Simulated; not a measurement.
# Bi2Fe2O6LaSi2Co2, a composed functional: a self-consistent calculation at fixed positions

Program: an electronic-structure code (development build), plane waves with its own PAW datasets. The cell is a stack of two films. It was generated, and needn't be a real material.

## Input

Lengths are in Å, energies in eV and positions fractional. Keys for the starting density, mixing and convergence are left out.

```yaml
crystal:
  lattice:
    - [5.612865, -0.053971, 0.042473]
    - [-0.054169, 5.688147, -0.007108]
    - [0.052093, -0.008686, 6.960776]
  atoms:
    - { symbol: Bi, position: [0.373015, 0.017422, 0.174704] }
    - { symbol: Bi, position: [0.85768, 0.531096, 0.188903] }
    - { symbol: Fe, position: [0.816728, 0.012588, 0.428609] }
    - { symbol: Fe, position: [0.325722, 0.501611, 0.398354] }
    - { symbol: O, position: [0.275229, 0.464986, 0.133973] }
    - { symbol: O, position: [0.093677, 0.789619, 0.387763] }
    - { symbol: O, position: [0.009558, 0.299786, 0.422981] }
    - { symbol: O, position: [0.510664, 0.243522, 0.432956] }
    - { symbol: O, position: [0.803432, 0.105924, 0.128448] }
    - { symbol: O, position: [0.611201, 0.764592, 0.355022] }
    - { symbol: La, position: [0.117755, 0.973996, 0.806308] }
    - { symbol: Si, position: [0.61355, 0.802337, 0.721079] }
    - { symbol: Si, position: [0.614568, 0.164494, 0.878944] }
    - { symbol: Co, position: [0.864657, 0.451888, 0.794903] }
    - { symbol: Co, position: [0.359168, 0.489112, 0.782726] }
kpoints:
  mp_grid: { grid: [3, 3, 3], shift: [0.0, 0.5, 0.5] }
magnetization:
  spin_polarized: false
scf:
  occupations: { method: fermi_dirac }
  lower_state_search: "off"
hamiltonian:
  pseudopotentials: { kind: paw }
  xc: { exchange: r2scan, correlation: pbe }
basis:
  ecutwfc: 500
```

## Result

- Free energy: -54994.1474 eV per cell, -3666.2765 eV per atom (its zero depends on the PAW datasets)
- Energy extrapolated to zero smearing: -54993.9120 eV per cell
- Valence electrons: 151
- k-points at the start of the run: 14
- Spin: not polarised

Electrons near each atom are the smooth valence density's integral over a sphere (radii in Å: Bi 1.40, Fe 1.40, O 0.95, La 1.40, Si 1.40, Co 1.39). The spheres may overlap, only waves up to 11 Å⁻¹ are summed, and the values aren't ionic charges.

| Atom | Electrons |
|---|---|
| Bi 1 | 12.69 |
| Bi 2 | 12.63 |
| Fe 3 | 16.05 |
| Fe 4 | 16.15 |
| O 5 | 5.61 |
| O 6 | 5.62 |
| O 7 | 5.63 |
| O 8 | 5.63 |
| O 9 | 5.63 |
| O 10 | 5.71 |
| La 11 | 8.26 |
| Si 12 | 3.44 |
| Si 13 | 3.77 |
| Co 14 | 16.52 |
| Co 15 | 16.44 |

Long-wave Fourier components of the smooth valence density, as its integral over the cell times exp(-iG·r), in electrons:

| h k l | d, Å | Re | Im |
|---|---|---|---|
| 0 0 1 | 6.960 | -12.5 | -15.8 |
| 0 1 0 | 5.687 | -20.7 | -8.69 |
| 1 0 0 | 5.612 | 1.76 | -0.59 |
| 0 1 -1 | 4.409 | -8.61 | 14.8 |
| 1 0 1 | 4.401 | 2.23 | 1.20 |
| 0 1 1 | 4.399 | -1.38 | -20.0 |
| 1 0 -1 | 4.337 | -1.16 | -4.67 |
| 1 -1 0 | 4.033 | -0.92 | 15.4 |
| 1 1 0 | 3.957 | 5.41 | 14.4 |
| 1 -1 1 | 3.509 | -7.89 | -16.4 |
| 0 0 2 | 3.480 | -24.6 | 32.2 |
| 1 -1 -1 | 3.471 | -17.0 | -23.4 |
| 1 1 1 | 3.453 | -1.54 | -9.77 |
| 1 1 -1 | 3.427 | -19.0 | -30.0 |

This state isn't known to be the ground state.
